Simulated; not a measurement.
# NaCrS2, ωPBEh: a self-consistent calculation at fixed positions

Program: an electronic-structure code (development build), plane waves with its own PAW datasets. The cell is strained, with displaced atoms. It was generated, and needn't be a real material.

## Input

Lengths are in Å, energies in eV and positions fractional. Keys for the starting density, mixing and convergence are left out.

```yaml
crystal:
  lattice:
    - [3.632273, -0.002073, -0.000516]
    - [-1.817932, 3.145981, 0.0027]
    - [-1.817672, 1.05447, 6.592957]
  atoms:
    - { symbol: Na, position: [0.504544, 0.504311, 0.507117], spin: 0.0 }
    - { symbol: Cr, position: [0.994044, 0.008923, 0.994436], spin: 3.0 }
    - { symbol: S, position: [0.2669, 0.727669, 0.79456], spin: 0.0 }
    - { symbol: S, position: [0.734062, 0.267292, 0.196627], spin: 0.0 }
kpoints:
  mp_grid: { grid: [4, 4, 2], shift: [0, 0, 0] }
magnetization:
  spin_polarized: true
scf:
  occupations: { method: gaussian, width: 0.0692 }
hamiltonian:
  pseudopotentials: { kind: paw }
  xc: wpbeh
basis:
  ecutwfc: 420
```

## Result

The hybrid ran on the mesh above. Its free energy and density were then corrected to a 6×6×3 mesh, by adding the change that a PBE run showed between the two meshes.

- Free energy: -6675.7607 eV per cell, -1668.9402 eV per atom (its zero depends on the PAW datasets)
- Valence electrons: 35
- k-points at the start of the run: 20
- Spin: collinear
- Total spin moment of the cell: about 3.0 μB

Electrons near each atom are the smooth valence density's integral over a sphere (radii in Å: Na 1.40, Cr 1.40, S 1.32). The spheres may overlap, only waves up to 11 Å⁻¹ are summed, and the values aren't ionic charges. The spin moments are the program's own, from other spheres that don't overlap.

| Atom | Electrons | Spin moment, μB |
|---|---|---|
| Na 1 | 8.27 | 0.00 |
| Cr 2 | 13.12 | 2.91 |
| S 3 | 5.43 | -0.09 |
| S 4 | 5.40 | -0.10 |

Long-wave Fourier components of the smooth valence density, as the integral over the cell of the density times exp(-iG·r), in electrons:

| h k l | d, Å | Re | Im |
|---|---|---|---|
| 0 0 1 | 6.592 | 7.50 | 0.89 |
| 0 0 2 | 3.296 | 11.6 | -0.22 |
| 1 -1 -1 | 3.108 | 2.29 | 0.29 |
| 1 0 0 | 3.105 | 2.17 | 0.54 |
| 0 1 0 | 3.105 | 2.03 | -0.35 |
| 0 1 1 | 2.998 | 10.7 | -0.92 |
| 1 -1 0 | 2.998 | 10.7 | 0.97 |
| 1 0 -1 | 2.996 | 10.7 | 0.30 |
| 1 -1 -2 | 2.656 | 18.7 | 0.47 |
| 1 0 1 | 2.654 | 18.6 | 0.25 |
| 0 1 -1 | 2.652 | 18.5 | -0.71 |
| 0 1 2 | 2.463 | 0.39 | 0.69 |
| 1 -1 1 | 2.461 | 0.14 | 1.30 |
| 1 0 -2 | 2.461 | 0.29 | -0.52 |

This state isn't known to be the ground state. The atoms' spin moments are those before the correction to the finer mesh. A hybrid can settle in a wrong state on a partly filled d or f shell, so these values are doubtful.
